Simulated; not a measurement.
# RbHgN3O6, PBE: a self-consistent calculation at fixed positions

Program: an electronic-structure code (development build), plane waves with its own PAW datasets. The cell is a known structure type with other elements put in, then strained and with its atoms displaced. It was generated, and needn't be a real material.

## Input

Lengths are in Å, energies in eV and positions fractional. Keys for the starting density, mixing and convergence are left out.

```yaml
crystal:
  lattice:
    - [5.448877, -0.028636, 0.138579]
    - [-0.028636, 5.612269, 0.072537]
    - [0.138579, 0.072537, 5.42916]
  atoms:
    - { symbol: Rb, position: [0.025155, 0.996222, 0.985717] }
    - { symbol: Hg, position: [0.520688, 0.476189, 0.497958] }
    - { symbol: "N", position: [0.008048, 0.509011, 0.513983] }
    - { symbol: "N", position: [0.505076, 0.997494, 0.496135] }
    - { symbol: "N", position: [0.516249, 0.499235, 0.003703] }
    - { symbol: O, position: [0.998865, 0.246875, 0.505398] }
    - { symbol: O, position: [0.999734, 0.746527, 0.483361] }
    - { symbol: O, position: [0.50792, 0.008028, 0.250594] }
    - { symbol: O, position: [0.48733, 0.010979, 0.755421] }
    - { symbol: O, position: [0.237774, 0.491403, 0.997632] }
    - { symbol: O, position: [0.760232, 0.509988, 0.98844] }
kpoints:
  mp_grid: { grid: [4, 3, 4], shift: [0.5, 0.0, 0.5] }
magnetization:
  spin_polarized: false
scf:
  occupations: { method: fermi_dirac }
  lower_state_search: "off"
hamiltonian:
  pseudopotentials: { kind: paw }
  xc: pbe
basis:
  ecutwfc: 420
```

## Result

- Free energy: -21614.9165 eV per cell, -1964.9924 eV per atom (its zero depends on the PAW datasets)
- Energy extrapolated to zero smearing: -21614.6730 eV per cell
- Valence electrons: 80
- k-points at the start of the run: 24
- Spin: not polarised

Electrons near each atom are the smooth valence density's integral over a sphere (radii in Å: Rb 1.40, Hg 1.40, N 1.02, O 0.95). The spheres may overlap, only waves up to 11 Å⁻¹ are summed, and the values aren't ionic charges.

| Atom | Electrons |
|---|---|
| Rb 1 | 7.46 |
| Hg 2 | 18.49 |
| N 3 | 5.07 |
| N 4 | 5.20 |
| N 5 | 5.04 |
| O 6 | 5.47 |
| O 7 | 5.65 |
| O 8 | 5.65 |
| O 9 | 5.54 |
| O 10 | 5.41 |
| O 11 | 5.66 |

Long-wave Fourier components of the smooth valence density, as its integral over the cell times exp(-iG·r), in electrons:

| h k l | d, Å | Re | Im |
|---|---|---|---|
| 0 1 0 | 5.611 | -14.5 | -2.74 |
| 1 0 0 | 5.443 | -13.6 | 1.30 |
| 0 0 1 | 5.423 | -14.3 | 0.69 |
| 0 1 1 | 3.952 | 7.63 | 2.03 |
| 1 0 1 | 3.944 | 7.82 | -1.58 |
| 1 -1 0 | 3.929 | 6.17 | -5.93 |
| 1 1 0 | 3.885 | 5.59 | 0.14 |
| 0 1 -1 | 3.848 | 6.06 | 2.19 |
| 1 0 -1 | 3.747 | 6.50 | -3.34 |
| 1 1 1 | 3.244 | 1.05 | -1.72 |
| 1 -1 1 | 3.210 | 1.52 | 2.09 |
| 1 -1 -1 | 3.155 | 0.85 | 2.31 |
| 1 1 -1 | 3.079 | -1.83 | -1.19 |
| 0 2 0 | 2.805 | 31.6 | 2.14 |

This state isn't known to be the ground state.
